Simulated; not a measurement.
# Ir2Cr6, r2SCAN: a self-consistent calculation at fixed positions

Program: an electronic-structure code (development build), plane waves with its own PAW datasets. The cell is strained, with displaced atoms. It was generated, and needn't be a real material.

## Input

Lengths are in Å, energies in eV and positions fractional. Keys for the starting density, mixing and convergence are left out.

```yaml
crystal:
  lattice:
    - [4.671309, 0.050422, 0.116424]
    - [0.050422, 4.424566, -0.069574]
    - [0.116424, -0.069574, 4.622715]
  atoms:
    - { symbol: Ir, position: [0.029172, 0.972323, 0.02941] }
    - { symbol: Ir, position: [0.473816, 0.45382, 0.505184] }
    - { symbol: Cr, position: [0.262851, 0.001123, 0.451924] }
    - { symbol: Cr, position: [0.537647, 0.722371, 0.042199] }
    - { symbol: Cr, position: [0.706543, 0.027752, 0.503353] }
    - { symbol: Cr, position: [0.476868, 0.191362, 0.971984] }
    - { symbol: Cr, position: [0.019315, 0.476811, 0.742902] }
    - { symbol: Cr, position: [0.925103, 0.454735, 0.241093] }
kpoints:
  mp_grid: { grid: [4, 4, 4], shift: [0.0, 0.5, 0.5] }
magnetization:
  spin_polarized: true
  magnetic_field: 12.55
scf:
  occupations: { method: fermi_dirac }
hamiltonian:
  pseudopotentials: { kind: paw }
  xc: r2scan
basis:
  ecutwfc: 500
```

## Result

- Free energy: -44189.6816 eV per cell, -5523.7102 eV per atom (its zero depends on the PAW datasets)
- Energy extrapolated to zero smearing: -44189.5690 eV per cell
- Valence electrons: 118
- k-points at the start of the run: 32
- Spin: collinear
- Total spin moment of the cell: about 0.3 μB

Electrons near each atom are the smooth valence density's integral over a sphere (radii in Å: Ir 1.40, Cr 1.40). The spheres may overlap, only waves up to 11 Å⁻¹ are summed, and the values aren't ionic charges. The spin moments are the program's own, from other spheres that don't overlap.

| Atom | Electrons | Spin moment, μB |
|---|---|---|
| Ir 1 | 16.64 | 0.01 |
| Ir 2 | 16.85 | 0.09 |
| Cr 3 | 14.58 | 0.91 |
| Cr 4 | 14.23 | -1.32 |
| Cr 5 | 14.51 | -0.56 |
| Cr 6 | 14.37 | 1.27 |
| Cr 7 | 14.00 | -1.68 |
| Cr 8 | 14.28 | 1.48 |

Long-wave Fourier components of the smooth valence density, as its integral over the cell times exp(-iG·r), in electrons:

| h k l | d, Å | Re | Im |
|---|---|---|---|
| 1 0 0 | 4.666 | -5.06 | -0.13 |
| 0 0 1 | 4.617 | -0.14 | -6.28 |
| 0 1 0 | 4.422 | 2.96 | -7.86 |
| 1 0 1 | 3.368 | 8.99 | 0.57 |
| 1 1 0 | 3.248 | -4.19 | -3.76 |
| 0 1 -1 | 3.245 | -0.13 | 11.2 |
| 1 0 -1 | 3.202 | 2.30 | 1.14 |
| 1 -1 0 | 3.173 | -2.05 | -5.75 |
| 0 1 1 | 3.144 | 6.20 | 2.62 |
| 1 -1 1 | 2.688 | 1.49 | -4.57 |
| 1 1 1 | 2.671 | -14.6 | -9.70 |
| 1 1 -1 | 2.641 | 9.79 | -1.46 |
| 1 -1 -1 | 2.548 | 8.37 | -0.07 |
| 2 0 0 | 2.333 | 25.9 | 0.05 |

This state isn't known to be the ground state.
